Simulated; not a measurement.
# Lu2Si2Au2, PBE: a self-consistent calculation at fixed positions

Program: an electronic-structure code (development build), plane waves with its own PAW datasets. The cell is strained, with displaced atoms. It was generated, and needn't be a real material.

## Input

Lengths are in Å, energies in eV and positions fractional. Keys for the starting density, mixing and convergence are left out.

```yaml
crystal:
  lattice:
    - [2.122181, 3.877112, -0.092295]
    - [-2.078911, 3.85213, -0.038703]
    - [-0.089813, -0.126751, 7.168254]
  atoms:
    - { symbol: Lu, position: [0.995903, 0.006495, 0.008875] }
    - { symbol: Lu, position: [0.000976, 0.9963, 0.500108] }
    - { symbol: Si, position: [0.373322, 0.302379, 0.291068] }
    - { symbol: Si, position: [0.34811, 0.322113, 0.706457] }
    - { symbol: Au, position: [0.67655, 0.680243, 0.232864] }
    - { symbol: Au, position: [0.654094, 0.668403, 0.767212] }
kpoints:
  mp_grid: { grid: [5, 5, 3], shift: [0.5, 0.0, 0.5] }
magnetization:
  spin_polarized: false
scf:
  occupations: { method: gaussian, width: 0.0621 }
  lower_state_search: "off"
hamiltonian:
  pseudopotentials: { kind: paw }
  xc: pbe
basis:
  ecutwfc: 420
```

## Result

- Free energy: -57039.2471 eV per cell, -9506.5412 eV per atom (its zero depends on the PAW datasets)
- Energy extrapolated to zero smearing: -57039.2458 eV per cell
- Valence electrons: 96
- k-points at the start of the run: 38
- Spin: not polarised

Electrons near each atom are the smooth valence density's integral over a sphere (radii in Å: Lu 1.40, Si 1.40, Au 1.40). The spheres may overlap, only waves up to 11 Å⁻¹ are summed, and the values aren't ionic charges.

| Atom | Electrons |
|---|---|
| Lu 1 | 22.82 |
| Lu 2 | 22.96 |
| Si 3 | 3.56 |
| Si 4 | 3.46 |
| Au 5 | 18.10 |
| Au 6 | 18.06 |

Long-wave Fourier components of the smooth valence density, as the integral over the cell of the density times exp(-iG·r), in electrons:

| h k l | d, Å | Re | Im |
|---|---|---|---|
| 0 0 1 | 7.163 | 1.98 | -1.27 |
| 1 1 0 | 3.863 | 22.3 | -20.3 |
| 1 0 0 | 3.707 | 22.1 | 21.3 |
| 0 1 0 | 3.673 | 24.3 | 20.7 |
| 0 0 2 | 3.582 | 8.64 | -2.16 |
| 1 1 -1 | 3.450 | -2.72 | -5.03 |
| 1 1 1 | 3.352 | 0.31 | -2.36 |
| 1 0 -1 | 3.345 | -2.04 | 5.91 |
| 0 1 1 | 3.276 | -0.71 | -0.04 |
| 0 1 -1 | 3.261 | -1.33 | 3.90 |
| 1 0 1 | 3.241 | 0.10 | 1.10 |
| 1 1 -2 | 2.673 | 42.9 | 17.4 |
| 1 0 -2 | 2.627 | 42.1 | -13.9 |
| 1 1 2 | 2.582 | 42.1 | 14.2 |

This state isn't known to be the ground state.
